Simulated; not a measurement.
# Li2AgSn, r2SCAN: a self-consistent calculation at fixed positions

Program: an electronic-structure code (development build), plane waves with its own PAW datasets. The cell is strained, with displaced atoms. It was generated, and needn't be a real material.

## Input

Lengths are in Å, energies in eV and positions fractional. Keys for the starting density, mixing and convergence are left out.

```yaml
crystal:
  lattice:
    - [-0.029032, 3.094734, 3.087481]
    - [3.127282, -0.062987, 3.121437]
    - [3.187661, 3.189068, -0.123366]
  atoms:
    - { symbol: Li, position: [0.495404, 0.490831, 0.48634] }
    - { symbol: Ag, position: [0.718299, 0.76704, 0.748695] }
    - { symbol: Li, position: [0.23962, 0.19137, 0.256531] }
    - { symbol: Sn, position: [0.959473, 0.034818, 0.012275] }
kpoints:
  mp_grid: { grid: [5, 5, 5], shift: [0.5, 0.5, 0.0] }
magnetization:
  spin_polarized: false
scf:
  occupations: { method: fermi_dirac }
  lower_state_search: "off"
hamiltonian:
  pseudopotentials: { kind: paw }
  xc: r2scan
basis:
  ecutwfc: 500
```

## Result

- Free energy: -14053.9786 eV per cell, -3513.4946 eV per atom (its zero depends on the PAW datasets)
- Energy extrapolated to zero smearing: -14053.9581 eV per cell
- Valence electrons: 39
- k-points at the start of the run: 63
- Spin: not polarised

Electrons near each atom are the smooth valence density's integral over a sphere (radii in Å: Li 1.40, Ag 1.40, Sn 1.40). The spheres may overlap, only waves up to 11 Å⁻¹ are summed, and the values aren't ionic charges.

| Atom | Electrons |
|---|---|
| Li 1 | 2.79 |
| Ag 2 | 18.26 |
| Li 3 | 2.94 |
| Sn 4 | 12.45 |

Long-wave Fourier components of the smooth valence density, as the integral over the cell of the density times exp(-iG·r), in electrons:

| h k l | d, Å | Re | Im |
|---|---|---|---|
| 0 0 1 | 3.768 | 7.39 | 11.5 |
| 0 1 0 | 3.674 | 9.56 | 10.1 |
| 1 0 0 | 3.621 | 4.41 | 14.2 |
| 1 1 1 | 3.577 | 7.98 | -12.9 |
| 0 1 1 | 3.171 | -4.79 | -1.56 |
| 1 0 1 | 3.170 | -4.43 | -1.03 |
| 1 1 0 | 3.162 | -4.33 | -1.54 |
| 0 1 -1 | 2.296 | 18.9 | -1.40 |
| 1 0 -1 | 2.271 | 18.4 | 3.90 |
| 1 1 2 | 2.252 | 18.5 | 1.27 |
| 1 -1 0 | 2.232 | 17.5 | 5.08 |
| 1 2 1 | 2.209 | 17.7 | -0.15 |
| 2 1 1 | 2.186 | 17.4 | 4.95 |
| 1 1 -1 | 1.951 | 3.51 | 7.23 |

This state isn't known to be the ground state.
